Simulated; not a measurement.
# B2Ho, PBE: a self-consistent calculation at fixed positions

Program: an electronic-structure code (development build), plane waves with its own PAW datasets. The cell is a known structure type with other elements put in, then strained and with its atoms displaced. It was generated, and needn't be a real material.

## Input

Lengths are in Å, energies in eV and positions fractional. Keys for the starting density, mixing and convergence are left out.

```yaml
crystal:
  lattice:
    - [1.608291, 2.701184, -0.119098]
    - [-1.755814, 2.786357, -0.025139]
    - [-0.108094, -0.095802, 3.813356]
  atoms:
    - { symbol: B, position: [0.340658, 0.367462, 0.492981] }
    - { symbol: B, position: [0.716746, 0.648254, 0.49128] }
    - { symbol: Ho, position: [0.020107, 0.007229, 0.01116] }
kpoints:
  mp_grid: { grid: [6, 6, 5], shift: [0.0, 0.5, 0.0] }
magnetization:
  spin_polarized: true
scf:
  occupations: { method: fermi_dirac }
hamiltonian:
  pseudopotentials: { kind: paw }
  xc: pbe
basis:
  ecutwfc: 420
```

## Result

- Free energy: -11632.3311 eV per cell, -3877.4437 eV per atom (its zero depends on the PAW datasets)
- Energy extrapolated to zero smearing: -11632.2846 eV per cell
- Valence electrons: 27
- k-points at the start of the run: 90
- Spin: collinear
- Total spin moment of the cell: about 4.0 μB

Electrons near each atom are the smooth valence density's integral over a sphere (radii in Å: B 1.15, Ho 1.40). The spheres may overlap, only waves up to 11 Å⁻¹ are summed, and the values aren't ionic charges. The spin moments are the program's own, from other spheres that don't overlap.

| Atom | Electrons | Spin moment, μB |
|---|---|---|
| B 1 | 3.06 | 0.01 |
| B 2 | 3.06 | 0.01 |
| Ho 3 | 19.14 | 3.81 |

Long-wave Fourier components of the smooth valence density, as the integral over the cell of the density times exp(-iG·r), in electrons:

| h k l | d, Å | Re | Im |
|---|---|---|---|
| 0 0 1 | 3.805 | 11.7 | -1.30 |
| 0 1 0 | 2.934 | 11.5 | -0.51 |
| 1 0 0 | 2.795 | 11.8 | -1.44 |
| 1 1 0 | 2.738 | 11.3 | -1.89 |
| 0 1 1 | 2.349 | 12.1 | -1.26 |
| 1 0 -1 | 2.339 | 11.6 | -0.77 |
| 0 1 -1 | 2.299 | 11.8 | 0.15 |
| 1 1 -1 | 2.281 | 11.4 | -1.31 |
| 1 0 1 | 2.175 | 10.5 | -2.04 |
| 1 1 1 | 2.168 | 10.5 | -2.53 |
| 0 0 2 | 1.902 | 9.30 | -1.12 |
| 1 -1 0 | 1.678 | 7.49 | -0.62 |
| 1 2 0 | 1.641 | 7.05 | -1.57 |
| 1 0 -2 | 1.631 | 6.85 | 0.12 |

This state isn't known to be the ground state. An open f shell has many self-consistent states, and a run often ends in a higher one.
